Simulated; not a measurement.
# Ni8In4, a composed functional: a self-consistent calculation at fixed positions

Program: an electronic-structure code (development build), plane waves with its own PAW datasets. The cell is strained, with displaced atoms. It was generated, and needn't be a real material.

## Input

Lengths are in Å, energies in eV and positions fractional. Keys for the starting density, mixing and convergence are left out.

```yaml
crystal:
  lattice:
    - [4.258208, 0.036899, -4.98864]
    - [-2.240836, 3.645958, -0.118696]
    - [4.30785, -0.266272, 5.029647]
  atoms:
    - { symbol: Ni, position: [0.277479, 0.567865, 0.967883] }
    - { symbol: Ni, position: [0.79406, 0.670427, 0.564769] }
    - { symbol: Ni, position: [0.181142, 0.300595, 0.459002] }
    - { symbol: Ni, position: [0.713576, 0.291103, 0.959801] }
    - { symbol: Ni, position: [0.986519, 0.952651, 0.983345] }
    - { symbol: Ni, position: [0.520489, 0.052123, 0.50457] }
    - { symbol: Ni, position: [0.245174, 0.075305, 0.770176] }
    - { symbol: Ni, position: [0.730742, 0.993104, 0.252033] }
    - { symbol: In, position: [0.022973, 0.718516, 0.384177] }
    - { symbol: In, position: [0.534084, 0.635405, 0.799604] }
    - { symbol: In, position: [0.42118, 0.250086, 0.167997] }
    - { symbol: In, position: [0.927039, 0.285598, 0.73054] }
kpoints:
  mp_grid: { grid: [3, 5, 3], shift: [0.0, 0.0, 0.0] }
magnetization:
  spin_polarized: false
scf:
  occupations: { method: fermi_dirac }
  lower_state_search: "off"
hamiltonian:
  pseudopotentials: { kind: paw }
  xc: { exchange: r2scan, correlation: pbe }
basis:
  ecutwfc: 500
```

## Result

- Free energy: -69196.9294 eV per cell, -5766.4108 eV per atom (its zero depends on the PAW datasets)
- Energy extrapolated to zero smearing: -69196.8041 eV per cell
- Valence electrons: 196
- k-points at the start of the run: 23
- Spin: not polarised

Electrons near each atom are the smooth valence density's integral over a sphere (radii in Å: Ni 1.38, In 1.40). The spheres may overlap, only waves up to 11 Å⁻¹ are summed, and the values aren't ionic charges.

| Atom | Electrons |
|---|---|
| Ni 1 | 18.82 |
| Ni 2 | 18.49 |
| Ni 3 | 18.04 |
| Ni 4 | 18.08 |
| Ni 5 | 17.82 |
| Ni 6 | 17.79 |
| Ni 7 | 18.71 |
| Ni 8 | 17.76 |
| In 9 | 12.27 |
| In 10 | 12.22 |
| In 11 | 11.84 |
| In 12 | 12.39 |

Long-wave Fourier components of the smooth valence density, as the integral over the cell of the density times exp(-iG·r), in electrons:

| h k l | d, Å | Re | Im |
|---|---|---|---|
| 1 0 0 | 5.899 | 3.81 | 4.55 |
| 0 0 1 | 5.766 | 2.08 | 16.4 |
| 1 0 -1 | 5.002 | -10.5 | -7.51 |
| 0 1 -1 | 4.009 | -5.73 | 5.91 |
| 1 -1 0 | 3.847 | 13.6 | -1.21 |
| 1 -1 1 | 3.763 | 9.96 | 14.8 |
| 1 0 1 | 3.588 | 9.46 | -1.55 |
| 0 1 0 | 3.580 | 17.7 | -17.9 |
| 0 1 -2 | 3.063 | -17.8 | 5.53 |
| 2 0 -1 | 3.052 | -2.03 | 14.8 |
| 1 1 -1 | 2.998 | 21.8 | -0.37 |
| 1 0 -2 | 2.997 | -7.94 | -11.3 |
| 2 -1 0 | 2.954 | 25.6 | -20.5 |
| 2 0 0 | 2.949 | -23.0 | -2.90 |

This state isn't known to be the ground state. Spin polarisation was switched off, and a magnetic state may lie much lower.
